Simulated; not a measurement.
# Sr2NBr, BLYP: a self-consistent calculation at fixed positions

Program: an electronic-structure code (development build), plane waves with its own PAW datasets. The cell is strained, with displaced atoms. It was generated, and needn't be a real material.

## Input

Lengths are in Å, energies in eV and positions fractional. Keys for the starting density, mixing and convergence are left out.

```yaml
crystal:
  lattice:
    - [3.861506, 0.008534, 0.026332]
    - [-1.923362, 3.376416, -0.066046]
    - [0.043816, -2.366816, 7.312131]
  atoms:
    - { symbol: Sr, position: [0.210718, 0.412163, 0.67782] }
    - { symbol: Sr, position: [0.777302, 0.566637, 0.318275] }
    - { symbol: "N", position: [0.500825, 0.026603, 0.492628] }
    - { symbol: Br, position: [0.984388, 0.013343, 0.987518] }
kpoints:
  mp_grid: { grid: [5, 6, 3], shift: [0.0, 0.0, 0.5] }
magnetization:
  spin_polarized: false
scf:
  occupations: { method: gaussian, width: 0.0743 }
  lower_state_search: "off"
hamiltonian:
  pseudopotentials: { kind: paw }
  xc: blyp
basis:
  ecutwfc: 420
```

## Result

- Free energy: -10298.7919 eV per cell, -2574.6980 eV per atom (its zero depends on the PAW datasets)
- Energy extrapolated to zero smearing: -10298.7919 eV per cell
- Valence electrons: 32
- k-points at the start of the run: 46
- Spin: not polarised

Electrons near each atom are the smooth valence density's integral over a sphere (radii in Å: Sr 1.40, N 1.02, Br 1.40). The spheres may overlap, only waves up to 11 Å⁻¹ are summed, and the values aren't ionic charges.

| Atom | Electrons |
|---|---|
| Sr 1 | 8.18 |
| Sr 2 | 8.16 |
| N 3 | 4.75 |
| Br 4 | 6.17 |

Long-wave Fourier components of the smooth valence density, as the integral over the cell of the density times exp(-iG·r), in electrons:

| h k l | d, Å | Re | Im |
|---|---|---|---|
| 0 0 1 | 7.274 | -6.14 | 0.16 |
| 0 0 2 | 3.637 | 0.81 | 0.84 |
| 0 1 -1 | 3.356 | -0.91 | 0.27 |
| 1 0 0 | 3.319 | 1.63 | 0.44 |
| 1 -1 0 | 3.294 | 2.26 | -0.10 |
| 1 -1 1 | 3.224 | -3.07 | 1.81 |
| 1 0 -1 | 3.214 | -2.75 | -0.39 |
| 0 1 0 | 3.200 | -1.91 | -1.51 |
| 0 1 -2 | 2.914 | 14.5 | -1.25 |
| 1 0 1 | 2.856 | 13.1 | 0.97 |
| 1 -1 -1 | 2.818 | 12.5 | 0.41 |
| 1 -1 2 | 2.691 | 3.71 | -0.04 |
| 1 0 -2 | 2.667 | 4.10 | 0.23 |
| 0 1 1 | 2.632 | 5.38 | 0.84 |

This state isn't known to be the ground state.
